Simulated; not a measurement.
# B4Tm2H4, PBE: a self-consistent calculation at fixed positions

Program: an electronic-structure code (development build), plane waves with its own PAW datasets. The cell is a known structure type with other elements put in, at an estimated volume. It was generated, and needn't be a real material.

## Input

Lengths are in Å, energies in eV and positions fractional. Keys for the starting density, mixing and convergence are left out.

```yaml
crystal:
  lattice:
    - [5.22596268, 0.0, 0.0]
    - [0.0, 5.22596268, 0.0]
    - [0.0, 0.0, 3.40872338]
  atoms:
    - { symbol: B, position: [0.3626, 0.8626, 0.5], spin: 0.0 }
    - { symbol: B, position: [0.1374, 0.3626, 0.5], spin: 0.0 }
    - { symbol: B, position: [0.6374, 0.1374, 0.5], spin: 0.0 }
    - { symbol: B, position: [0.8626, 0.6374, 0.5], spin: 0.0 }
    - { symbol: Tm, position: [0.0, 0.0, 0.0], spin: 2.0 }
    - { symbol: Tm, position: [0.5, 0.5, 0.0], spin: 2.0 }
    - { symbol: H, position: [0.1611, 0.6611, 0.5], spin: 0.0 }
    - { symbol: H, position: [0.3389, 0.1611, 0.5], spin: 0.0 }
    - { symbol: H, position: [0.8389, 0.3389, 0.5], spin: 0.0 }
    - { symbol: H, position: [0.6611, 0.8389, 0.5], spin: 0.0 }
kpoints:
  mp_grid: { grid: [4, 4, 5], shift: [0.5, 0.5, 0.0] }
magnetization:
  spin_polarized: true
scf:
  occupations: { method: fermi_dirac }
hamiltonian:
  pseudopotentials: { kind: paw }
  xc: pbe
basis:
  ecutwfc: 420
```

## Result

- Free energy: -26503.4189 eV per cell, -2650.3419 eV per atom (its zero depends on the PAW datasets)
- Energy extrapolated to zero smearing: -26503.1859 eV per cell
- Valence electrons: 62
- k-points at the start of the run: 40 (the crystal's symmetry wasn't imposed)
- Spin: collinear
- Total spin moment of the cell: about 2.8 μB

Electrons near each atom are the smooth valence density's integral over a sphere (radii in Å: B 1.15, Tm 1.40, H 0.66). The spheres may overlap, only waves up to 11 Å⁻¹ are summed, and the values aren't ionic charges. The spin moments are the program's own, from other spheres that don't overlap.

| Atom | Electrons | Spin moment, μB |
|---|---|---|
| B 1 | 2.76 | 0.00 |
| B 2 | 2.76 | 0.00 |
| B 3 | 2.76 | 0.00 |
| B 4 | 2.76 | 0.00 |
| Tm 5 | 21.01 | 1.41 |
| Tm 6 | 21.01 | 1.41 |
| H 7 | 0.68 | 0.00 |
| H 8 | 0.68 | 0.00 |
| H 9 | 0.68 | 0.00 |
| H 10 | 0.68 | 0.00 |

Long-wave Fourier components of the smooth valence density, as its integral over the cell times exp(-iG·r), in electrons:

| h k l | d, Å | Re | Im |
|---|---|---|---|
| 1 1 0 | 3.695 | 31.2 | 0.00 |
| 1 -1 0 | 3.695 | 31.2 | 0.00 |
| 0 0 1 | 3.409 | 24.4 | 0.00 |
| 0 2 0 | 2.613 | 27.2 | 0.00 |
| 2 0 0 | 2.613 | 27.3 | 0.00 |
| 1 1 1 | 2.506 | 30.0 | 0.00 |
| 1 1 -1 | 2.506 | 30.0 | 0.00 |
| 1 -1 1 | 2.506 | 30.0 | 0.00 |
| 1 -1 -1 | 2.506 | 30.0 | 0.00 |
| 1 2 0 | 2.337 | 1.10 | 0.00 |
| 1 -2 0 | 2.337 | -1.10 | 0.00 |
| 2 1 0 | 2.337 | -1.10 | 0.00 |
| 2 -1 0 | 2.337 | 1.10 | 0.00 |
| 0 2 1 | 2.074 | 25.1 | 0.00 |

This state isn't known to be the ground state. An open f shell has many self-consistent states, and a run often ends in a higher one.
